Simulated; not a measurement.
# Mg3NF3, r2SCAN: a self-consistent calculation at fixed positions

Program: an electronic-structure code (development build), plane waves with its own PAW datasets. The cell is strained, with displaced atoms. It was generated, and needn't be a real material.

## Input

Lengths are in Å, energies in eV and positions fractional. Keys for the starting density, mixing and convergence are left out.

```yaml
crystal:
  lattice:
    - [4.190189, 0.006593, 0.016749]
    - [0.006593, 4.194501, 0.067251]
    - [0.016749, 0.067251, 4.250633]
  atoms:
    - { symbol: Mg, position: [0.970341, 0.514317, 0.523846] }
    - { symbol: Mg, position: [0.50875, 0.013157, 0.500288] }
    - { symbol: Mg, position: [0.485691, 0.516487, 0.995531] }
    - { symbol: "N", position: [0.525973, 0.476167, 0.505109] }
    - { symbol: F, position: [0.492235, 0.014573, 0.004116] }
    - { symbol: F, position: [0.999704, 0.523351, 0.998907] }
    - { symbol: F, position: [0.970741, 0.016735, 0.490468] }
kpoints:
  mp_grid: { grid: [4, 4, 4], shift: [0.5, 0.0, 0.0] }
magnetization:
  spin_polarized: false
scf:
  occupations: { method: fermi_dirac }
  lower_state_search: "off"
hamiltonian:
  pseudopotentials: { kind: paw }
  xc: r2scan
basis:
  ecutwfc: 500
```

## Result

- Free energy: -8603.6069 eV per cell, -1229.0867 eV per atom (its zero depends on the PAW datasets)
- Energy extrapolated to zero smearing: -8603.6069 eV per cell
- Valence electrons: 56
- k-points at the start of the run: 32
- Spin: not polarised

Electrons near each atom are the smooth valence density's integral over a sphere (radii in Å: Mg 1.40, N 1.02, F 0.96). The spheres may overlap, only waves up to 11 Å⁻¹ are summed, and the values aren't ionic charges.

| Atom | Electrons |
|---|---|
| Mg 1 | 9.79 |
| Mg 2 | 9.76 |
| Mg 3 | 9.57 |
| N 4 | 5.08 |
| F 5 | 6.79 |
| F 6 | 6.79 |
| F 7 | 6.80 |

Long-wave Fourier components of the smooth valence density, as its integral over the cell times exp(-iG·r), in electrons:

| h k l | d, Å | Re | Im |
|---|---|---|---|
| 0 0 1 | 4.249 | -6.22 | 1.10 |
| 0 1 0 | 4.193 | -6.18 | -0.11 |
| 1 0 0 | 4.190 | -6.42 | 2.82 |
| 0 1 1 | 3.033 | -9.05 | 0.23 |
| 1 0 1 | 2.995 | -8.72 | -3.66 |
| 1 0 -1 | 2.972 | -8.41 | -4.77 |
| 1 1 0 | 2.968 | -8.69 | 1.61 |
| 1 -1 0 | 2.959 | -8.98 | -1.89 |
| 0 1 -1 | 2.938 | -8.68 | 3.96 |
| 1 1 1 | 2.466 | 1.91 | -0.70 |
| 1 -1 -1 | 2.448 | 1.60 | 2.17 |
| 1 -1 1 | 2.409 | 2.37 | 0.43 |
| 1 1 -1 | 2.402 | 1.85 | 1.09 |
| 0 0 2 | 2.124 | 32.9 | -1.28 |

This state isn't known to be the ground state.
